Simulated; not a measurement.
# Co3YB2, a composed functional: a self-consistent calculation at fixed positions

Program: an electronic-structure code (development build), plane waves with its own PAW datasets. The cell matches entry 1510628 of the Crystallography Open Database, at 1.018 times its volume per atom.

## Input

Lengths are in Å, energies in eV and positions fractional. Keys for the starting density, mixing and convergence are left out.

```yaml
crystal:
  lattice:
    - [5.08121802, 0.0, 0.0]
    - [-2.54060901, 4.40045955, 0.0]
    - [0.0, 0.0, 3.05315713]
  atoms:
    - { symbol: Co, position: [0.5, 0.0, 0.5] }
    - { symbol: Co, position: [0.5, 0.5, 0.5] }
    - { symbol: Co, position: [0.0, 0.5, 0.5] }
    - { symbol: "Y", position: [0.0, 0.0, 0.0] }
    - { symbol: B, position: [0.3333, 0.6667, 0.0] }
    - { symbol: B, position: [0.6666, 0.3333, 0.0] }
kpoints:
  mp_grid: { grid: [4, 4, 6], shift: [0.0, 0.0, 0.0] }
magnetization:
  spin_polarized: false
scf:
  occupations: { method: gaussian, width: 0.0577 }
  lower_state_search: "off"
hamiltonian:
  pseudopotentials: { kind: paw }
  xc: { exchange: { b88: 0.37, pbe: 0.63 }, correlation: vwn5 }
basis:
  ecutwfc: 420
```

## Result

- Free energy: -19695.4743 eV per cell, -3282.5790 eV per atom (its zero depends on the PAW datasets)
- Energy extrapolated to zero smearing: -19695.4720 eV per cell
- Valence electrons: 68
- k-points at the start of the run: 28
- Spin: not polarised

Electrons near each atom are the smooth valence density's integral over a sphere (radii in Å: Co 1.39, Y 1.40, B 1.15). The spheres may overlap, only waves up to 11 Å⁻¹ are summed, and the values aren't ionic charges.

| Atom | Electrons |
|---|---|
| Co 1 | 17.23 |
| Co 2 | 17.23 |
| Co 3 | 17.23 |
| Y 4 | 8.98 |
| B 5 | 2.91 |
| B 6 | 2.91 |

Long-wave Fourier components of the smooth valence density, as its integral over the cell times exp(-iG·r), in electrons:

| h k l | d, Å | Re | Im |
|---|---|---|---|
| 1 0 0 | 4.401 | -9.29 | 0.00 |
| 1 -1 0 | 4.401 | -9.29 | 0.00 |
| 0 1 0 | 4.401 | -9.29 | 0.00 |
| 0 0 1 | 3.053 | -30.1 | 0.00 |
| 2 -1 0 | 2.541 | -5.30 | 0.00 |
| 1 1 0 | 2.541 | -5.30 | 0.00 |
| 1 -2 0 | 2.541 | -5.30 | 0.00 |
| 1 0 1 | 2.509 | 14.6 | 0.00 |
| 1 0 -1 | 2.509 | 14.6 | 0.00 |
| 1 -1 1 | 2.509 | 14.6 | 0.00 |
| 1 -1 -1 | 2.509 | 14.6 | 0.00 |
| 0 1 1 | 2.509 | 14.6 | 0.00 |
| 0 1 -1 | 2.509 | 14.6 | 0.00 |
| 2 0 0 | 2.200 | 33.7 | 0.00 |

This state isn't known to be the ground state.
